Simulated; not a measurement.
# Ag2K2F8, r2SCAN: a self-consistent calculation at fixed positions

Program: an electronic-structure code (development build), plane waves with its own PAW datasets. The cell is a known structure type with other elements put in, at an estimated volume, with no exact symmetry. It was generated, and needn't be a real material.

## Input

Lengths are in Å, energies in eV and positions fractional. Keys for the starting density, mixing and convergence are left out.

```yaml
crystal:
  lattice:
    - [0.03268853, 5.52677785, -0.06031424]
    - [5.76176, 0.03268853, 0.10918447]
    - [2.7893562, 2.83932012, -5.71058605]
  atoms:
    - { symbol: Ag, position: [0.488868, 0.993328, 0.012095] }
    - { symbol: Ag, position: [0.987063, 0.497899, 0.988904] }
    - { symbol: K, position: [0.251206, 0.240543, 0.499271] }
    - { symbol: K, position: [0.751602, 0.770269, 0.493826] }
    - { symbol: F, position: [0.763937, 0.275486, 0.771698] }
    - { symbol: F, position: [0.253299, 0.453517, 0.774745] }
    - { symbol: F, position: [0.457038, 0.952082, 0.780844] }
    - { symbol: F, position: [0.945029, 0.800361, 0.781819] }
    - { symbol: F, position: [0.707687, 0.561338, 0.242009] }
    - { symbol: F, position: [0.229284, 0.744102, 0.230922] }
    - { symbol: F, position: [0.064955, 0.248327, 0.228664] }
    - { symbol: F, position: [0.552551, 0.02714, 0.219064] }
kpoints:
  mp_grid: { grid: [4, 4, 3], shift: [0.0, 0.5, 0.0] }
magnetization:
  spin_polarized: false
scf:
  occupations: { method: cold, width: 0.1838 }
  lower_state_search: "off"
hamiltonian:
  pseudopotentials: { kind: paw }
  xc: r2scan
basis:
  ecutwfc: 500
```

## Result

- Free energy: -24768.2621 eV per cell, -2064.0218 eV per atom (its zero depends on the PAW datasets)
- Energy extrapolated to zero smearing: -24768.2621 eV per cell
- Valence electrons: 112
- k-points at the start of the run: 24
- Spin: not polarised

Electrons near each atom are the smooth valence density's integral over a sphere (radii in Å: Ag 1.40, K 1.40, F 0.96). The spheres may overlap, only waves up to 11 Å⁻¹ are summed, and the values aren't ionic charges.

| Atom | Electrons |
|---|---|
| Ag 1 | 19.97 |
| Ag 2 | 19.11 |
| K 3 | 7.88 |
| K 4 | 7.87 |
| F 5 | 6.74 |
| F 6 | 6.85 |
| F 7 | 6.81 |
| F 8 | 6.74 |
| F 9 | 6.71 |
| F 10 | 6.86 |
| F 11 | 6.71 |
| F 12 | 6.89 |

Long-wave Fourier components of the smooth valence density, as the integral over the cell of the density times exp(-iG·r), in electrons:

| h k l | d, Å | Re | Im |
|---|---|---|---|
| 0 0 1 | 5.731 | 25.9 | -0.59 |
| 0 1 0 | 5.226 | 2.50 | 1.55 |
| 0 1 1 | 5.069 | 2.04 | -0.70 |
| 1 0 1 | 5.020 | -1.38 | 3.30 |
| 1 0 0 | 4.936 | -0.75 | 0.05 |
| 1 1 1 | 4.011 | -32.5 | -0.82 |
| 1 -1 0 | 3.963 | -29.1 | 0.75 |
| 1 -1 1 | 3.325 | -39.2 | -1.91 |
| 1 1 0 | 3.303 | -40.4 | -2.83 |
| 1 1 2 | 3.270 | -37.1 | -1.09 |
| 0 1 -1 | 3.241 | -1.45 | 1.80 |
| 1 -1 -1 | 3.198 | -38.9 | -0.15 |
| 1 0 2 | 3.175 | -0.79 | 4.64 |
| 0 1 2 | 3.129 | -0.73 | -4.91 |

This state isn't known to be the ground state.
